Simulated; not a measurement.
# S2KCr, a composed functional: a self-consistent calculation at fixed positions

Program: an electronic-structure code (development build), plane waves with its own PAW datasets. The cell is strained, with displaced atoms. It was generated, and needn't be a real material.

## Input

Lengths are in Å, energies in eV and positions fractional. Keys for the starting density, mixing and convergence are left out.

```yaml
crystal:
  lattice:
    - [3.73125, 0.003856, 0.000424]
    - [-1.862286, 3.221125, 0.003723]
    - [-0.001399, -2.13984, 7.266126]
  atoms:
    - { symbol: S, position: [0.136008, 0.469288, 0.825683] }
    - { symbol: S, position: [0.7251, 0.456983, 0.147625] }
    - { symbol: K, position: [0.477621, 0.049715, 0.518254] }
    - { symbol: Cr, position: [0.995602, 0.970236, 0.98103], spin: 3.0 }
kpoints:
  mp_grid: { grid: [3, 4, 2], shift: [0, 0, 0] }
magnetization:
  spin_polarized: true
scf:
  occupations: { method: gaussian, width: 0.0147 }
hamiltonian:
  pseudopotentials: { kind: paw }
  xc:
    exchange: pbe
    correlation: pbe
    exx: { coeff: 0.206, omega: 0.166 }
basis:
  ecutwfc: 420
```

## Result

The hybrid ran on the mesh above. Its free energy and density were then corrected to a 6×6×3 mesh, by adding the change that a PBE run showed between the two meshes.

- Free energy: -6724.0526 eV per cell, -1681.0132 eV per atom (its zero depends on the PAW datasets)
- Valence electrons: 35
- k-points at the start of the run: 14
- Spin: collinear
- Total spin moment of the cell: about 3.0 μB

Electrons near each atom are the smooth valence density's integral over a sphere (radii in Å: S 1.32, K 1.40, Cr 1.40). The spheres may overlap, only waves up to 11 Å⁻¹ are summed, and the values aren't ionic charges. The spin moments are the program's own, from other spheres that don't overlap.

| Atom | Electrons | Spin moment, μB |
|---|---|---|
| S 1 | 5.54 | -0.07 |
| S 2 | 5.39 | -0.12 |
| K 3 | 7.86 | 0.00 |
| Cr 4 | 13.38 | 2.75 |

Long-wave Fourier components of the smooth valence density, as its integral over the cell times exp(-iG·r), in electrons:

| h k l | d, Å | Re | Im |
|---|---|---|---|
| 0 0 1 | 7.269 | 10.6 | 2.89 |
| 0 0 2 | 3.634 | 12.6 | 0.59 |
| 1 0 0 | 3.198 | 5.88 | 0.19 |
| 1 -1 0 | 3.192 | 2.93 | -4.22 |
| 0 1 -1 | 3.187 | 1.49 | 1.30 |
| 1 0 -1 | 3.098 | 10.9 | -0.89 |
| 1 -1 1 | 3.093 | 9.12 | -0.25 |
| 0 1 0 | 3.093 | 8.77 | -1.14 |
| 1 0 1 | 2.782 | 17.3 | 3.62 |
| 1 -1 -1 | 2.778 | 15.4 | 0.46 |
| 0 1 -2 | 2.772 | 15.7 | -0.69 |
| 0 1 1 | 2.595 | 2.01 | 3.63 |
| 1 0 -2 | 2.595 | 0.42 | -4.39 |
| 1 -1 2 | 2.592 | 1.58 | -1.40 |

This state isn't known to be the ground state.
